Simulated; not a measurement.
# Sn3InEr4Ni4, PBE: a self-consistent calculation at fixed positions

Program: an electronic-structure code (development build), plane waves with its own PAW datasets. The cell is a crystal's, with a point defect. It was generated, and needn't be a real material.

## Input

Lengths are in Å, energies in eV and positions fractional. Keys for the starting density, mixing and convergence are left out.

```yaml
crystal:
  lattice:
    - [7.177171, -0.019206, 0.008647]
    - [-0.012113, 4.45789, -0.005201]
    - [0.009392, -0.008956, 7.853935]
  atoms:
    - { symbol: Sn, position: [0.289541, 0.224703, 0.408301] }
    - { symbol: Sn, position: [0.217138, 0.721461, 0.910691] }
    - { symbol: Sn, position: [0.802984, 0.270759, 0.090025] }
    - { symbol: In, position: [0.691977, 0.758874, 0.597439] }
    - { symbol: Er, position: [0.987871, 0.240491, 0.707605] }
    - { symbol: Er, position: [0.512148, 0.753262, 0.198701] }
    - { symbol: Er, position: [0.514704, 0.253128, 0.812409] }
    - { symbol: Er, position: [0.003982, 0.773689, 0.305153] }
    - { symbol: Ni, position: [0.188272, 0.275596, 0.089849] }
    - { symbol: Ni, position: [0.321226, 0.777098, 0.615714] }
    - { symbol: Ni, position: [0.700463, 0.229577, 0.395319] }
    - { symbol: Ni, position: [0.798841, 0.724114, 0.91052] }
kpoints:
  mp_grid: { grid: [3, 4, 3], shift: [0.5, 0.0, 0.0] }
magnetization:
  spin_polarized: false
scf:
  occupations: { method: fermi_dirac }
  lower_state_search: "off"
hamiltonian:
  pseudopotentials: { kind: paw }
  xc: pbe
basis:
  ecutwfc: 420
```

## Result

- Free energy: -95379.2871 eV per cell, -7948.2739 eV per atom (its zero depends on the PAW datasets)
- Energy extrapolated to zero smearing: -95378.1145 eV per cell
- Valence electrons: 215
- k-points at the start of the run: 19
- Spin: not polarised

Electrons near each atom are the smooth valence density's integral over a sphere (radii in Å: Sn 1.40, In 1.40, Er 1.40, Ni 1.38). The spheres may overlap, only waves up to 11 Å⁻¹ are summed, and the values aren't ionic charges.

| Atom | Electrons |
|---|---|
| Sn 1 | 12.40 |
| Sn 2 | 12.48 |
| Sn 3 | 12.53 |
| In 4 | 11.68 |
| Er 5 | 19.99 |
| Er 6 | 20.01 |
| Er 7 | 20.04 |
| Er 8 | 20.01 |
| Ni 9 | 17.60 |
| Ni 10 | 17.59 |
| Ni 11 | 17.53 |
| Ni 12 | 17.61 |

Long-wave Fourier components of the smooth valence density, as its integral over the cell times exp(-iG·r), in electrons:

| h k l | d, Å | Re | Im |
|---|---|---|---|
| 0 0 1 | 7.854 | 5.77 | 0.69 |
| 1 0 0 | 7.177 | -1.51 | 4.06 |
| 1 0 1 | 5.304 | 5.78 | -2.04 |
| 1 0 -1 | 5.292 | 4.09 | 3.68 |
| 0 1 0 | 4.458 | 2.27 | -1.01 |
| 0 0 2 | 3.927 | -18.5 | 3.96 |
| 0 1 -1 | 3.881 | -20.0 | 1.40 |
| 0 1 1 | 3.873 | -6.13 | -3.23 |
| 1 -1 0 | 3.796 | -3.57 | 4.12 |
| 1 1 0 | 3.778 | 1.14 | -6.25 |
| 2 0 0 | 3.588 | -10.8 | -2.01 |
| 1 0 2 | 3.449 | -18.5 | -0.49 |
| 1 0 -2 | 3.442 | 19.6 | -2.80 |
| 1 -1 1 | 3.422 | 13.8 | -2.80 |

This state isn't known to be the ground state.
